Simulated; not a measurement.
# Co3NbS4, r2SCAN with spin-orbit coupling: a self-consistent calculation at fixed positions

Program: an electronic-structure code (development build), plane waves with its own PAW datasets. The cell is a known structure type with other elements put in, at an estimated volume. It was generated, and needn't be a real material.

## Input

Lengths are in Å, energies in eV and positions fractional. Keys for the starting density, mixing and convergence are left out.

```yaml
crystal:
  lattice:
    - [5.476707, 0.0, 0.0]
    - [0.0, 5.476707, 0.0]
    - [0.0, 0.0, 5.476707]
  atoms:
    - { symbol: Co, position: [0.5, 0.0, 0.0], spin: 3, spin_axis: [1.0, 0.0, 0.0] }
    - { symbol: Co, position: [0.0, 0.5, 0.0], spin: 3, spin_axis: [1.0, 0.0, 0.0] }
    - { symbol: Co, position: [0.0, 0.0, 0.5], spin: 3, spin_axis: [1.0, 0.0, 0.0] }
    - { symbol: Nb, position: [0.0, 0.0, 0.0], spin: 1, spin_axis: [1.0, 0.0, 0.0] }
    - { symbol: S, position: [0.2426, 0.2426, 0.2426] }
    - { symbol: S, position: [0.2426, 0.7574, 0.7574] }
    - { symbol: S, position: [0.7574, 0.7574, 0.2426] }
    - { symbol: S, position: [0.7574, 0.2426, 0.7574] }
kpoints:
  mp_grid: { grid: [4, 4, 4], shift: [0.0, 0.0, 0.0] }
magnetization:
  noncollinear: true
  spin_orbit: true
scf:
  occupations: { method: methfessel_paxton, width: 0.0541 }
hamiltonian:
  pseudopotentials: { kind: paw_fr }
  xc: r2scan
basis:
  ecutwfc: 500
```

## Result

- Free energy: -23575.3435 eV per cell, -2946.9179 eV per atom (its zero depends on the PAW datasets)
- Energy extrapolated to zero smearing: -23575.3431 eV per cell
- Valence electrons: 88
- k-points at the start of the run: 21
- Spin: spinor wavefunctions
- Total spin moment of the cell: about (6.0, 0.0, 0.0) μB

Electrons near each atom are the smooth valence density's integral over a sphere (radii in Å: Co 1.39, Nb 1.40, S 1.32). The spheres may overlap, only waves up to 11 Å⁻¹ are summed, and the values aren't ionic charges. The spin moments are the program's own, under a smooth weight round each atom that overlaps its neighbours', so an atom can show some of a neighbour's spin and they needn't add up to the total.

| Atom | Electrons | Spin moment (x, y, z), μB |
|---|---|---|
| Co 1 | 16.61 | 1.94, 0.00, 0.00 |
| Co 2 | 16.61 | 1.94, 0.00, 0.00 |
| Co 3 | 16.61 | 1.94, 0.00, 0.00 |
| Nb 4 | 11.90 | -0.23, 0.00, 0.00 |
| S 5 | 5.54 | 0.09, 0.00, 0.00 |
| S 6 | 5.54 | 0.09, 0.00, 0.00 |
| S 7 | 5.54 | 0.09, 0.00, 0.00 |
| S 8 | 5.54 | 0.09, 0.00, 0.00 |

Long-wave Fourier components of the smooth valence density, as its integral over the cell times exp(-iG·r), in electrons:

| h k l | d, Å | Re | Im |
|---|---|---|---|
| 0 0 1 | 5.477 | 26.5 | 0.00 |
| 0 1 0 | 5.477 | 26.5 | 0.00 |
| 1 0 0 | 5.477 | 26.5 | 0.00 |
| 0 1 1 | 3.873 | -5.33 | 0.00 |
| 0 1 -1 | 3.873 | -5.33 | 0.00 |
| 1 0 1 | 3.873 | -5.33 | 0.00 |
| 1 0 -1 | 3.873 | -5.33 | 0.00 |
| 1 1 0 | 3.873 | -5.33 | 0.00 |
| 1 -1 0 | 3.873 | -5.33 | 0.00 |
| 1 1 1 | 3.162 | -31.4 | 11.4 |
| 1 1 -1 | 3.162 | -31.4 | -11.4 |
| 1 -1 1 | 3.162 | -31.4 | -11.4 |
| 1 -1 -1 | 3.162 | -31.4 | 11.4 |
| 0 0 2 | 2.738 | 33.2 | 0.00 |

This state isn't known to be the ground state.
